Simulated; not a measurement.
# O6Sr2ReCe, PBE: a self-consistent calculation at fixed positions

Program: an electronic-structure code (development build), plane waves with its own PAW datasets. The cell is a known structure type with other elements put in, at an estimated volume. It was generated, and needn't be a real material.

## Input

Lengths are in Å, energies in eV and positions fractional. Keys for the starting density, mixing and convergence are left out.

```yaml
crystal:
  lattice:
    - [0.0, 4.14231748, 4.14231748]
    - [4.14231748, 0.0, 4.14231748]
    - [4.14231748, 4.14231748, 0.0]
  atoms:
    - { symbol: O, position: [0.75, 0.25, 0.25] }
    - { symbol: O, position: [0.25, 0.75, 0.25] }
    - { symbol: O, position: [0.25, 0.75, 0.75] }
    - { symbol: O, position: [0.75, 0.25, 0.75] }
    - { symbol: O, position: [0.25, 0.25, 0.75] }
    - { symbol: O, position: [0.75, 0.75, 0.25] }
    - { symbol: Sr, position: [0.25, 0.25, 0.25] }
    - { symbol: Sr, position: [0.75, 0.75, 0.75] }
    - { symbol: Re, position: [0.0, 0.0, 0.0] }
    - { symbol: Ce, position: [0.5, 0.5, 0.5] }
kpoints:
  mp_grid: { grid: [4, 4, 4], shift: [0.0, 0.0, 0.0] }
magnetization:
  spin_polarized: true
  magnetic_field: -127.53
scf:
  occupations: { method: fermi_dirac, width: 0.0142 }
hamiltonian:
  pseudopotentials: { kind: paw }
  xc: pbe
basis:
  ecutwfc: 420
```

## Result

- Free energy: -27945.7584 eV per cell, -2794.5758 eV per atom (its zero depends on the PAW datasets)
- Energy extrapolated to zero smearing: -27945.7584 eV per cell
- Valence electrons: 83
- k-points at the start of the run: 8
- Spin: collinear
- Total spin moment of the cell: about -3.0 μB

Electrons near each atom are the smooth valence density's integral over a sphere (radii in Å: O 0.95, Sr 1.40, Re 1.40, Ce 1.40). The spheres may overlap, only waves up to 11 Å⁻¹ are summed, and the values aren't ionic charges. The spin moments are the program's own, from other spheres that don't overlap.

| Atom | Electrons | Spin moment, μB |
|---|---|---|
| O 1 | 5.73 | -0.06 |
| O 2 | 5.73 | -0.06 |
| O 3 | 5.73 | -0.06 |
| O 4 | 5.73 | -0.06 |
| O 5 | 5.73 | -0.06 |
| O 6 | 5.73 | -0.06 |
| Sr 7 | 7.96 | -0.01 |
| Sr 8 | 7.96 | -0.01 |
| Re 9 | 13.80 | -1.42 |
| Ce 10 | 10.33 | -0.10 |

Long-wave Fourier components of the smooth valence density, as its integral over the cell times exp(-iG·r), in electrons:

| h k l | d, Å | Re | Im |
|---|---|---|---|
| 0 0 1 | 4.783 | 3.39 | 0.00 |
| 0 1 0 | 4.783 | 3.39 | 0.00 |
| 1 0 0 | 4.783 | 3.39 | 0.00 |
| 1 1 1 | 4.783 | 3.39 | 0.00 |
| 0 1 1 | 4.142 | 15.6 | 0.00 |
| 1 0 1 | 4.142 | 15.6 | 0.00 |
| 1 1 0 | 4.142 | 15.6 | 0.00 |
| 0 1 -1 | 2.929 | 12.4 | 0.00 |
| 1 0 -1 | 2.929 | 12.4 | 0.00 |
| 1 1 2 | 2.929 | 12.4 | 0.00 |
| 1 2 1 | 2.929 | 12.4 | 0.00 |
| 1 -1 0 | 2.929 | 12.4 | 0.00 |
| 2 1 1 | 2.929 | 12.4 | 0.00 |
| 0 1 2 | 2.498 | 3.38 | 0.00 |

This state isn't known to be the ground state. An open f shell has many self-consistent states, and a run often ends in a higher one.
